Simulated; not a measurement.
# Mg4Na4Sn4, r2SCAN: a self-consistent calculation at fixed positions

Program: an electronic-structure code (development build), plane waves with its own PAW datasets. The cell is a known structure type with other elements put in, at an estimated volume. It was generated, and needn't be a real material.

## Input

Lengths are in Å, energies in eV and positions fractional. Keys for the starting density, mixing and convergence are left out.

```yaml
crystal:
  lattice:
    - [7.725743, 0.0, 0.0]
    - [0.0, 4.580402, 0.0]
    - [0.0, 0.0, 8.590712]
  atoms:
    - { symbol: Mg, position: [0.648, 0.25, 0.061] }
    - { symbol: Mg, position: [0.852, 0.75, 0.561] }
    - { symbol: Mg, position: [0.148, 0.25, 0.439] }
    - { symbol: Mg, position: [0.352, 0.75, 0.939] }
    - { symbol: Na, position: [0.518, 0.25, 0.683] }
    - { symbol: Na, position: [0.982, 0.75, 0.183] }
    - { symbol: Na, position: [0.018, 0.25, 0.817] }
    - { symbol: Na, position: [0.482, 0.75, 0.317] }
    - { symbol: Sn, position: [0.268, 0.25, 0.114] }
    - { symbol: Sn, position: [0.232, 0.75, 0.614] }
    - { symbol: Sn, position: [0.768, 0.25, 0.386] }
    - { symbol: Sn, position: [0.732, 0.75, 0.886] }
kpoints:
  mp_grid: { grid: [3, 4, 2], shift: [0.0, 0.5, 0.5] }
magnetization:
  spin_polarized: false
scf:
  occupations: { method: fermi_dirac, width: 0.0502 }
  lower_state_search: "off"
hamiltonian:
  pseudopotentials: { kind: paw }
  xc: r2scan
basis:
  ecutwfc: 500
```

## Result

- Free energy: -37816.8025 eV per cell, -3151.4002 eV per atom (its zero depends on the PAW datasets)
- Energy extrapolated to zero smearing: -37816.7578 eV per cell
- Valence electrons: 132
- k-points at the start of the run: 4
- Spin: not polarised

Electrons near each atom are the smooth valence density's integral over a sphere (radii in Å: Mg 1.40, Na 1.40, Sn 1.40). The spheres may overlap, only waves up to 11 Å⁻¹ are summed, and the values aren't ionic charges.

| Atom | Electrons |
|---|---|
| Mg 1 | 8.92 |
| Mg 2 | 8.92 |
| Mg 3 | 8.92 |
| Mg 4 | 8.92 |
| Na 5 | 8.27 |
| Na 6 | 8.27 |
| Na 7 | 8.27 |
| Na 8 | 8.27 |
| Sn 9 | 12.33 |
| Sn 10 | 12.33 |
| Sn 11 | 12.33 |
| Sn 12 | 12.33 |

Long-wave Fourier components of the smooth valence density, as its integral over the cell times exp(-iG·r), in electrons:

| h k l | d, Å | Re | Im |
|---|---|---|---|
| 1 0 1 | 5.745 | -10.5 | 0.00 |
| 1 0 -1 | 5.745 | -10.5 | 0.00 |
| 0 0 2 | 4.295 | 9.21 | 0.00 |
| 0 1 1 | 4.042 | -11.7 | 0.00 |
| 0 1 -1 | 4.042 | 11.7 | 0.00 |
| 2 0 0 | 3.863 | -19.3 | 0.00 |
| 1 0 2 | 3.754 | -18.6 | 0.00 |
| 1 0 -2 | 3.754 | 18.6 | 0.00 |
| 1 1 1 | 3.581 | -6.86 | 0.00 |
| 1 1 -1 | 3.581 | -6.86 | 0.00 |
| 1 -1 1 | 3.581 | 6.86 | 0.00 |
| 1 -1 -1 | 3.581 | 6.86 | 0.00 |
| 2 0 1 | 3.523 | 0.47 | 0.00 |
| 2 0 -1 | 3.523 | -0.47 | 0.00 |

This state isn't known to be the ground state.
